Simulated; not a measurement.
# In8Yb2Ni2, PBE: a self-consistent calculation at fixed positions

Program: an electronic-structure code (development build), plane waves with its own PAW datasets. The cell is strained, with displaced atoms. It was generated, and needn't be a real material.

## Input

Lengths are in Å, energies in eV and positions fractional. Keys for the starting density, mixing and convergence are left out.

```yaml
crystal:
  lattice:
    - [4.394844, -0.012961, -0.014899]
    - [2.22189, -8.301289, 0.030073]
    - [0.024656, 0.032891, -7.177238]
  atoms:
    - { symbol: In, position: [0.477263, 0.964928, 0.038889] }
    - { symbol: In, position: [0.550709, 0.994581, 0.493317] }
    - { symbol: In, position: [0.026143, 0.169932, 0.749116] }
    - { symbol: In, position: [0.980252, 0.846764, 0.258232] }
    - { symbol: Yb, position: [0.1683, 0.7092, 0.800993] }
    - { symbol: Yb, position: [0.873027, 0.24463, 0.249527] }
    - { symbol: In, position: [0.255753, 0.387594, 0.948956] }
    - { symbol: In, position: [0.688236, 0.63461, 0.481001] }
    - { symbol: In, position: [0.665508, 0.592224, 0.044877] }
    - { symbol: In, position: [0.300495, 0.422907, 0.535543] }
    - { symbol: Ni, position: [0.745661, 0.424904, 0.727472] }
    - { symbol: Ni, position: [0.20935, 0.549725, 0.235106] }
kpoints:
  mp_grid: { grid: [4, 2, 3], shift: [0.5, 0.0, 0.0] }
magnetization:
  spin_polarized: false
scf:
  occupations: { method: fermi_dirac }
  lower_state_search: "off"
hamiltonian:
  pseudopotentials: { kind: paw }
  xc: pbe
basis:
  ecutwfc: 420
```

## Result

- Free energy: -84052.3394 eV per cell, -7004.3616 eV per atom (its zero depends on the PAW datasets)
- Energy extrapolated to zero smearing: -84052.2261 eV per cell
- Valence electrons: 188
- k-points at the start of the run: 12
- Spin: not polarised

Electrons near each atom are the smooth valence density's integral over a sphere (radii in Å: In 1.40, Yb 1.40, Ni 1.38). The spheres may overlap, only waves up to 11 Å⁻¹ are summed, and the values aren't ionic charges.

| Atom | Electrons |
|---|---|
| In 1 | 11.51 |
| In 2 | 11.50 |
| In 3 | 11.65 |
| In 4 | 11.69 |
| Yb 5 | 22.14 |
| Yb 6 | 21.99 |
| In 7 | 11.77 |
| In 8 | 11.65 |
| In 9 | 11.76 |
| In 10 | 11.78 |
| Ni 11 | 18.08 |
| Ni 12 | 17.91 |

Long-wave Fourier components of the smooth valence density, as its integral over the cell times exp(-iG·r), in electrons:

| h k l | d, Å | Re | Im |
|---|---|---|---|
| 0 1 0 | 8.294 | -38.2 | 1.26 |
| 0 0 1 | 7.177 | 4.55 | -2.87 |
| 0 1 -1 | 5.452 | 0.87 | 15.3 |
| 0 1 1 | 5.403 | -4.93 | -4.60 |
| 1 1 0 | 4.254 | 13.6 | -0.19 |
| 1 0 0 | 4.242 | 14.9 | -2.84 |
| 0 2 0 | 4.147 | 5.10 | -2.60 |
| 1 1 1 | 3.667 | 14.6 | 3.69 |
| 1 0 1 | 3.666 | 13.1 | -18.6 |
| 1 1 -1 | 3.653 | -8.25 | -6.09 |
| 1 0 -1 | 3.638 | -4.94 | -8.35 |
| 0 2 -1 | 3.605 | -0.86 | 2.85 |
| 0 0 2 | 3.588 | -31.6 | 0.15 |
| 0 2 1 | 3.577 | -9.36 | -4.12 |

This state isn't known to be the ground state.
